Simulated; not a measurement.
# CaNi2Ge2, PBE: a self-consistent calculation at fixed positions

Program: an electronic-structure code (development build), plane waves with its own PAW datasets. The cell is a known structure type with other elements put in, then strained and with its atoms displaced. It was generated, and needn't be a real material.

## Input

Lengths are in Å, energies in eV and positions fractional. Keys for the starting density, mixing and convergence are left out.

```yaml
crystal:
  lattice:
    - [0.004123, 4.191304, 0.018462]
    - [4.306624, 0.004123, -0.053077]
    - [2.216658, 2.076397, -5.067988]
  atoms:
    - { symbol: Ca, position: [0.987808, 0.015536, 0.994508] }
    - { symbol: Ni, position: [0.745027, 0.235765, 0.506799] }
    - { symbol: Ni, position: [0.243242, 0.748103, 0.516313] }
    - { symbol: Ge, position: [0.361482, 0.37892, 0.2532] }
    - { symbol: Ge, position: [0.635319, 0.635512, 0.743203] }
kpoints:
  mp_grid: { grid: [5, 5, 4], shift: [0.0, 0.5, 0.0] }
magnetization:
  spin_polarized: false
scf:
  occupations: { method: fermi_dirac, width: 0.0175 }
  lower_state_search: "off"
hamiltonian:
  pseudopotentials: { kind: paw }
  xc: pbe
basis:
  ecutwfc: 420
```

## Result

- Free energy: -22088.6862 eV per cell, -4417.7372 eV per atom (its zero depends on the PAW datasets)
- Energy extrapolated to zero smearing: -22088.6841 eV per cell
- Valence electrons: 74
- k-points at the start of the run: 51
- Spin: not polarised

Electrons near each atom are the smooth valence density's integral over a sphere (radii in Å: Ca 1.40, Ni 1.38, Ge 1.40). The spheres may overlap, only waves up to 11 Å⁻¹ are summed, and the values aren't ionic charges.

| Atom | Electrons |
|---|---|
| Ca 1 | 8.39 |
| Ni 2 | 17.65 |
| Ni 3 | 17.65 |
| Ge 4 | 13.09 |
| Ge 5 | 13.17 |

Long-wave Fourier components of the smooth valence density, as its integral over the cell times exp(-iG·r), in electrons:

| h k l | d, Å | Re | Im |
|---|---|---|---|
| 0 0 1 | 5.049 | -25.3 | 2.62 |
| 0 1 1 | 3.996 | -10.8 | 0.14 |
| 0 1 0 | 3.926 | -7.33 | 0.08 |
| 1 0 0 | 3.883 | -7.42 | 0.39 |
| 1 0 1 | 3.859 | -8.73 | 0.38 |
| 1 1 1 | 3.006 | -2.34 | -0.80 |
| 1 -1 0 | 3.000 | -2.47 | 2.43 |
| 0 1 2 | 2.684 | 20.9 | -0.69 |
| 1 0 -1 | 2.636 | 17.9 | 0.10 |
| 0 1 -1 | 2.621 | 17.8 | -1.43 |
| 1 0 2 | 2.614 | 15.9 | 1.27 |
| 1 -1 -1 | 2.606 | 28.5 | 2.08 |
| 1 1 2 | 2.596 | 30.5 | -1.21 |
| 1 1 0 | 2.571 | 28.1 | 2.15 |

This state isn't known to be the ground state.
